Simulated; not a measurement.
# Ag2InLi, PBE: a self-consistent calculation at fixed positions

Program: an electronic-structure code (development build), plane waves with its own PAW datasets. The cell is strained, with displaced atoms. It was generated, and needn't be a real material.

## Input

Lengths are in Å, energies in eV and positions fractional. Keys for the starting density, mixing and convergence are left out.

```yaml
crystal:
  lattice:
    - [0.006533, 3.360292, 3.356857]
    - [3.37082, 0.00137, 3.362021]
    - [3.369031, 3.363667, 0.003158]
  atoms:
    - { symbol: Ag, position: [0.248339, 0.250876, 0.238889] }
    - { symbol: Ag, position: [0.744549, 0.744446, 0.763] }
    - { symbol: In, position: [0.994859, 0.003654, 0.003673] }
    - { symbol: Li, position: [0.502655, 0.485173, 0.500235] }
kpoints:
  mp_grid: { grid: [5, 5, 5], shift: [0.5, 0.5, 0.5] }
magnetization:
  spin_polarized: false
scf:
  occupations: { method: fermi_dirac }
  lower_state_search: "off"
hamiltonian:
  pseudopotentials: { kind: paw }
  xc: pbe
basis:
  ecutwfc: 420
```

## Result

- Free energy: -20984.5119 eV per cell, -5246.1280 eV per atom (its zero depends on the PAW datasets)
- Energy extrapolated to zero smearing: -20984.4891 eV per cell
- Valence electrons: 54
- k-points at the start of the run: 63
- Spin: not polarised

Electrons near each atom are the smooth valence density's integral over a sphere (radii in Å: Ag 1.40, In 1.40, Li 1.40). The spheres may overlap, only waves up to 11 Å⁻¹ are summed, and the values aren't ionic charges.

| Atom | Electrons |
|---|---|
| Ag 1 | 18.02 |
| Ag 2 | 18.02 |
| In 3 | 11.47 |
| Li 4 | 2.64 |

Long-wave Fourier components of the smooth valence density, as the integral over the cell of the density times exp(-iG·r), in electrons:

| h k l | d, Å | Re | Im |
|---|---|---|---|
| 1 1 1 | 3.886 | 5.75 | -0.33 |
| 0 1 0 | 3.884 | 6.42 | -0.42 |
| 0 0 1 | 3.881 | 9.24 | -0.22 |
| 1 0 0 | 3.876 | 6.65 | 0.32 |
| 0 1 1 | 3.367 | -17.0 | -0.44 |
| 1 0 1 | 3.361 | -16.9 | -0.41 |
| 1 1 0 | 3.358 | -17.0 | -0.78 |
| 1 2 1 | 2.380 | 28.0 | 0.99 |
| 1 1 2 | 2.380 | 27.9 | 0.41 |
| 1 -1 0 | 2.377 | 28.0 | 0.31 |
| 0 1 -1 | 2.376 | 27.9 | 0.57 |
| 2 1 1 | 2.375 | 28.0 | 1.30 |
| 1 0 -1 | 2.374 | 27.9 | 0.88 |
| 1 2 2 | 2.031 | 5.05 | -0.47 |

This state isn't known to be the ground state.
